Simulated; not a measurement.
# Gd2Ru4Si2C2, r2SCAN: a self-consistent calculation at fixed positions

Program: an electronic-structure code (development build), plane waves with its own PAW datasets. The cell is strained, with displaced atoms. It was generated, and needn't be a real material.

## Input

Lengths are in Å, energies in eV and positions fractional. Keys for the starting density, mixing and convergence are left out.

```yaml
crystal:
  lattice:
    - [3.836932, 0.016241, -0.011484]
    - [1.894997, -5.434628, -0.003015]
    - [0.02146, 0.003527, -6.929851]
  atoms:
    - { symbol: Gd, position: [0.017998, 0.905705, 0.754756] }
    - { symbol: Gd, position: [0.946987, 0.100893, 0.248521] }
    - { symbol: Ru, position: [0.680745, 0.67314, 0.436879] }
    - { symbol: Ru, position: [0.319232, 0.339173, 0.935456] }
    - { symbol: Ru, position: [0.33076, 0.343081, 0.568849] }
    - { symbol: Ru, position: [0.673075, 0.668875, 0.062079] }
    - { symbol: Si, position: [0.78454, 0.444469, 0.747153] }
    - { symbol: Si, position: [0.233497, 0.534618, 0.252083] }
    - { symbol: C, position: [0.510389, 0.991059, 0.003271] }
    - { symbol: C, position: [0.474467, 0.005492, 0.492214] }
kpoints:
  mp_grid: { grid: [5, 4, 3], shift: [0.0, 0.0, 0.5] }
magnetization:
  spin_polarized: false
scf:
  occupations: { method: fermi_dirac }
  lower_state_search: standard
hamiltonian:
  pseudopotentials: { kind: paw }
  xc: r2scan
basis:
  ecutwfc: 500
```

## Result

- Free energy: -44026.3598 eV per cell, -4402.6360 eV per atom (its zero depends on the PAW datasets)
- Energy extrapolated to zero smearing: -44026.1632 eV per cell
- Valence electrons: 116
- k-points at the start of the run: 31
- Spin: not polarised

Electrons near each atom are the smooth valence density's integral over a sphere (radii in Å: Gd 1.40, Ru 1.40, Si 1.40, C 1.06). The spheres may overlap, only waves up to 11 Å⁻¹ are summed, and the values aren't ionic charges.

| Atom | Electrons |
|---|---|
| Gd 1 | 15.92 |
| Gd 2 | 15.93 |
| Ru 3 | 15.75 |
| Ru 4 | 15.71 |
| Ru 5 | 15.79 |
| Ru 6 | 15.83 |
| Si 7 | 4.23 |
| Si 8 | 4.10 |
| C 9 | 4.08 |
| C 10 | 4.02 |

Long-wave Fourier components of the smooth valence density, as the integral over the cell of the density times exp(-iG·r), in electrons:

| h k l | d, Å | Re | Im |
|---|---|---|---|
| 0 0 1 | 6.930 | 0.72 | 0.43 |
| 0 1 0 | 5.443 | -1.84 | 0.26 |
| 0 1 -1 | 4.282 | -2.22 | 0.82 |
| 0 1 1 | 4.278 | 2.98 | -0.72 |
| 1 0 0 | 3.628 | -1.56 | 2.44 |
| 1 1 0 | 3.609 | -7.00 | 2.77 |
| 0 0 2 | 3.465 | 8.59 | 0.34 |
| 1 0 1 | 3.222 | 17.2 | 0.52 |
| 1 1 1 | 3.208 | -19.3 | -0.53 |
| 1 0 -1 | 3.206 | -16.1 | -0.59 |
| 1 1 -1 | 3.194 | 19.4 | -0.10 |
| 0 1 -2 | 2.924 | -22.7 | 0.74 |
| 0 1 2 | 2.922 | -24.4 | 2.61 |
| 0 2 0 | 2.721 | -5.01 | 1.33 |

This state isn't known to be the ground state. Spin polarisation was switched off, and a magnetic state may lie much lower.
